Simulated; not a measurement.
# Be4Se4, r2SCAN: a self-consistent calculation at fixed positions

Program: an electronic-structure code (development build), plane waves with its own PAW datasets. The cell is strained, with displaced atoms. It was generated, and needn't be a real material.

## Input

Lengths are in Å, energies in eV and positions fractional. Keys for the starting density, mixing and convergence are left out.

```yaml
crystal:
  lattice:
    - [-2.591879, 2.55317, 5.226325]
    - [2.575443, -2.570871, 5.226957]
    - [2.526383, 2.504742, -0.008534]
  atoms:
    - { symbol: Be, position: [0.995678, 0.006905, 0.993754] }
    - { symbol: Be, position: [0.996962, 0.490816, 0.432635] }
    - { symbol: Be, position: [0.50897, 0.002773, 0.535285] }
    - { symbol: Be, position: [0.513679, 0.500272, 0.999262] }
    - { symbol: Se, position: [0.130455, 0.11288, 0.51181] }
    - { symbol: Se, position: [0.106073, 0.632207, 0.964227] }
    - { symbol: Se, position: [0.61297, 0.108287, 0.957482] }
    - { symbol: Se, position: [0.618176, 0.632897, 0.522456] }
kpoints:
  mp_grid: { grid: [3, 3, 5], shift: [0.5, 0.5, 0.5] }
magnetization:
  spin_polarized: false
scf:
  occupations: { method: methfessel_paxton, width: 0.0111 }
  lower_state_search: "off"
hamiltonian:
  pseudopotentials: { kind: paw }
  xc: r2scan
basis:
  ecutwfc: 500
```

## Result

- Free energy: -22292.1752 eV per cell, -2786.5219 eV per atom (its zero depends on the PAW datasets)
- Energy extrapolated to zero smearing: -22292.1752 eV per cell
- Valence electrons: 72
- k-points at the start of the run: 23
- Spin: not polarised

Electrons near each atom are the smooth valence density's integral over a sphere (radii in Å: Be 1.31, Se 1.40). The spheres may overlap, only waves up to 11 Å⁻¹ are summed, and the values aren't ionic charges.

| Atom | Electrons |
|---|---|
| Be 1 | 2.14 |
| Be 2 | 2.08 |
| Be 3 | 2.61 |
| Be 4 | 2.00 |
| Se 5 | 15.32 |
| Se 6 | 15.28 |
| Se 7 | 15.40 |
| Se 8 | 15.34 |

Long-wave Fourier components of the smooth valence density, as the integral over the cell of the density times exp(-iG·r), in electrons:

| h k l | d, Å | Re | Im |
|---|---|---|---|
| 0 1 0 | 5.973 | 2.73 | 2.73 |
| 1 0 0 | 5.972 | -0.35 | -0.08 |
| 1 1 0 | 5.227 | -3.05 | -0.34 |
| 1 -1 0 | 3.638 | 0.01 | -1.80 |
| 0 0 1 | 3.557 | -0.53 | 8.40 |
| 1 2 0 | 3.143 | -0.91 | 0.52 |
| 2 1 0 | 3.142 | 0.41 | -0.20 |
| 1 0 -1 | 3.069 | 1.88 | 2.17 |
| 0 1 1 | 3.062 | -0.57 | 0.91 |
| 0 1 -1 | 3.051 | 0.54 | -0.22 |
| 1 0 1 | 3.043 | 0.10 | -0.27 |
| 0 2 0 | 2.986 | 3.98 | -43.3 |
| 2 0 0 | 2.986 | 6.52 | -43.3 |
| 1 1 -1 | 2.947 | 1.83 | 42.8 |

This state isn't known to be the ground state.
